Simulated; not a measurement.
# Fe3Si6, a composed functional: a self-consistent calculation at fixed positions

Program: an electronic-structure code (development build), plane waves with its own PAW datasets. The cell is a known structure type with other elements put in, at an estimated volume. It was generated, and needn't be a real material.

## Input

Lengths are in Å, energies in eV and positions fractional. Keys for the starting density, mixing and convergence are left out.

```yaml
crystal:
  lattice:
    - [2.22174413, 3.84816837, 0.0]
    - [-2.22174413, 3.84816837, 0.0]
    - [0.0, 0.0, 6.38186104]
  atoms:
    - { symbol: Fe, position: [0.5, 0.0, 0.8333] }
    - { symbol: Fe, position: [0.0, 0.5, 0.16663] }
    - { symbol: Fe, position: [0.5, 0.5, 0.49997] }
    - { symbol: Si, position: [0.1667, 0.6666, 0.8333] }
    - { symbol: Si, position: [0.3334, 0.8333, 0.16663] }
    - { symbol: Si, position: [0.1667, 0.1667, 0.49997] }
    - { symbol: Si, position: [0.8333, 0.3334, 0.8333] }
    - { symbol: Si, position: [0.6666, 0.1667, 0.16663] }
    - { symbol: Si, position: [0.8333, 0.8333, 0.49997] }
kpoints:
  mp_grid: { grid: [5, 5, 3], shift: [0.0, 0.0, 0.0] }
magnetization:
  spin_polarized: false
scf:
  occupations: { method: fermi_dirac }
  lower_state_search: "off"
hamiltonian:
  pseudopotentials: { kind: paw }
  xc: { exchange: { slater: 0.28, b88: 0.72 }, correlation: lda }
basis:
  ecutwfc: 420
```

## Result

- Free energy: -17307.6659 eV per cell, -1923.0740 eV per atom (its zero depends on the PAW datasets)
- Energy extrapolated to zero smearing: -17307.5279 eV per cell
- Valence electrons: 72
- k-points at the start of the run: 10
- Spin: not polarised

Electrons near each atom are the smooth valence density's integral over a sphere (radii in Å: Fe 1.40, Si 1.40). The spheres may overlap, only waves up to 11 Å⁻¹ are summed, and the values aren't ionic charges.

| Atom | Electrons |
|---|---|
| Fe 1 | 16.17 |
| Fe 2 | 16.17 |
| Fe 3 | 16.17 |
| Si 4 | 3.79 |
| Si 5 | 3.79 |
| Si 6 | 3.79 |
| Si 7 | 3.79 |
| Si 8 | 3.79 |
| Si 9 | 3.79 |

Long-wave Fourier components of the smooth valence density, as the integral over the cell of the density times exp(-iG·r), in electrons:

| h k l | d, Å | Re | Im |
|---|---|---|---|
| 0 1 0 | 3.848 | -11.1 | 0.00 |
| 1 0 0 | 3.848 | -11.1 | 0.00 |
| 1 1 0 | 3.848 | -11.1 | 0.00 |
| 1 0 1 | 3.295 | 10.8 | -18.6 |
| 1 0 -1 | 3.295 | 10.8 | 18.6 |
| 0 1 1 | 3.295 | 10.8 | 18.6 |
| 0 1 -1 | 3.295 | 10.8 | -18.6 |
| 1 1 1 | 3.295 | -21.5 | 0.00 |
| 1 1 -1 | 3.295 | -21.5 | 0.00 |
| 0 1 2 | 2.456 | -9.61 | 16.6 |
| 0 1 -2 | 2.456 | -9.61 | -16.6 |
| 1 0 2 | 2.456 | -9.60 | -16.6 |
| 1 0 -2 | 2.456 | -9.60 | 16.6 |
| 1 1 2 | 2.456 | 19.2 | 0.01 |

This state isn't known to be the ground state. Spin polarisation was switched off, and a magnetic state may lie much lower.
